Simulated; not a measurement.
# V2F4, PBE +U: a self-consistent calculation at fixed positions

Program: an electronic-structure code (development build), plane waves with its own PAW datasets. The cell is a known structure type with other elements put in, at an estimated volume. It was generated, and needn't be a real material.

## Input

Lengths are in Å, energies in eV and positions fractional. Keys for the starting density, mixing and convergence are left out.

```yaml
crystal:
  lattice:
    - [4.9767132, 0.0, 0.0]
    - [0.0, 4.9767132, 0.0]
    - [0.0, 0.0, 3.27145077]
  atoms:
    - { symbol: V, position: [0.0, 0.0, 0.0], spin: 3.0 }
    - { symbol: V, position: [0.5, 0.5, 0.5], spin: 3.0 }
    - { symbol: F, position: [0.304, 0.304, 0.0] }
    - { symbol: F, position: [0.696, 0.696, 0.0] }
    - { symbol: F, position: [0.804, 0.196, 0.5] }
    - { symbol: F, position: [0.196, 0.804, 0.5] }
kpoints:
  mp_grid: { grid: [4, 4, 6], shift: [0.5, 0.5, 0.5] }
magnetization:
  spin_polarized: true
scf:
  occupations: { method: fermi_dirac }
  lower_state_search: full
hamiltonian:
  pseudopotentials: { kind: paw }
  xc: pbe
  hubbard:
    projectors: all-electron-ortho-atomic
    sites: [{ species: V, l: d, u_eff: 5.31 }]
basis:
  ecutwfc: 420
```

## Result

- Free energy: -9059.4660 eV per cell, -1509.9110 eV per atom (its zero depends on the PAW datasets)
- Energy extrapolated to zero smearing: -9059.4660 eV per cell
- Valence electrons: 54
- k-points at the start of the run: 48 (the crystal's symmetry wasn't imposed)
- Spin: collinear
- Total spin moment of the cell: about 0.0 μB

Electrons near each atom are the smooth valence density's integral over a sphere (radii in Å: V 1.40, F 0.96). The spheres may overlap, only waves up to 11 Å⁻¹ are summed, and the values aren't ionic charges. The spin moments are the program's own, from other spheres that don't overlap.

| Atom | Electrons | Spin moment, μB |
|---|---|---|
| V 1 | 11.96 | -2.33 |
| V 2 | 11.96 | 2.33 |
| F 3 | 6.75 | 0.00 |
| F 4 | 6.75 | 0.00 |
| F 5 | 6.75 | 0.00 |
| F 6 | 6.75 | 0.00 |

Long-wave Fourier components of the smooth valence density, as its integral over the cell times exp(-iG·r), in electrons:

| h k l | d, Å | Re | Im |
|---|---|---|---|
| 1 1 0 | 3.519 | 20.9 | 0.00 |
| 1 -1 0 | 3.519 | 20.9 | 0.00 |
| 0 1 1 | 2.734 | 8.70 | 0.00 |
| 0 1 -1 | 2.734 | 8.70 | 0.00 |
| 1 0 1 | 2.734 | 8.70 | 0.00 |
| 1 0 -1 | 2.734 | 8.70 | 0.00 |
| 0 2 0 | 2.488 | -0.62 | 0.00 |
| 2 0 0 | 2.488 | -0.62 | 0.00 |
| 1 1 1 | 2.396 | -16.9 | 0.00 |
| 1 1 -1 | 2.396 | -16.9 | 0.00 |
| 1 -1 1 | 2.396 | 16.9 | 0.00 |
| 1 -1 -1 | 2.396 | 16.9 | 0.00 |
| 1 2 0 | 2.226 | 10.5 | 0.00 |
| 1 -2 0 | 2.226 | -10.5 | 0.00 |

This state isn't known to be the ground state.
